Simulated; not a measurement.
# Ti2O4, BLYP: a self-consistent calculation at fixed positions

Program: an electronic-structure code (development build), plane waves with its own PAW datasets. The cell is strained, with displaced atoms. It was generated, and needn't be a real material.

## Input

Lengths are in Å, energies in eV and positions fractional. Keys for the starting density, mixing and convergence are left out.

```yaml
crystal:
  lattice:
    - [-1.91786288, 1.87561225, 4.74971603]
    - [1.826531, -1.82544713, 4.69347432]
    - [1.95534268, 1.86292693, -4.72977659]
  atoms:
    - { symbol: Ti, position: [0.97793227, 0.01553086, 0.99177751] }
    - { symbol: Ti, position: [0.75589095, 0.23718651, 0.51390593] }
    - { symbol: O, position: [0.15969804, 0.1808341, 0.98846135] }
    - { symbol: O, position: [0.93719184, 0.43979031, 0.51889366] }
    - { symbol: O, position: [0.59154726, 0.05708078, 0.52612987] }
    - { symbol: O, position: [0.8164158, 0.79829484, 0.95621037] }
kpoints:
  mp_grid: { grid: [5, 5, 7], shift: [0.5, 0.5, 0.5] }
magnetization:
  spin_polarized: false
scf:
  occupations: { method: gaussian, width: 0.159 }
  lower_state_search: "off"
hamiltonian:
  pseudopotentials: { kind: paw }
  xc: blyp
basis:
  ecutwfc: 420
```

## Result

- Free energy: -7292.3491 eV per cell, -1215.3915 eV per atom (its zero depends on the PAW datasets)
- Energy extrapolated to zero smearing: -7292.3491 eV per cell
- Valence electrons: 48
- k-points at the start of the run: 88
- Spin: not polarised

Electrons near each atom are the smooth valence density's integral over a sphere (radii in Å: Ti 1.40, O 0.95). The spheres may overlap, only waves up to 11 Å⁻¹ are summed, and the values aren't ionic charges.

| Atom | Electrons |
|---|---|
| Ti 1 | 13.83 |
| Ti 2 | 12.86 |
| O 3 | 6.00 |
| O 4 | 5.86 |
| O 5 | 6.00 |
| O 6 | 5.95 |

Long-wave Fourier components of the smooth valence density, as its integral over the cell times exp(-iG·r), in electrons:

| h k l | d, Å | Re | Im |
|---|---|---|---|
| 1 1 -1 | 4.721 | 1.24 | -0.60 |
| 1 0 -1 | 3.534 | 14.1 | -12.3 |
| 1 0 0 | 3.489 | 13.3 | 14.0 |
| 0 1 0 | 3.486 | 12.1 | -12.1 |
| 0 1 -1 | 3.462 | 10.5 | 9.40 |
| 0 0 1 | 2.685 | -0.05 | 3.57 |
| 1 -1 0 | 2.632 | -0.09 | 3.23 |
| 2 1 -2 | 2.442 | -2.01 | -0.08 |
| 2 1 -1 | 2.421 | -0.93 | 1.96 |
| 1 2 -1 | 2.396 | -2.28 | -2.23 |
| 1 2 -2 | 2.395 | -1.41 | 1.38 |
| 2 2 -2 | 2.360 | 8.11 | 1.45 |
| 1 1 -2 | 2.340 | 2.84 | 0.61 |
| 1 1 0 | 2.328 | 1.95 | 0.20 |

This state isn't known to be the ground state.
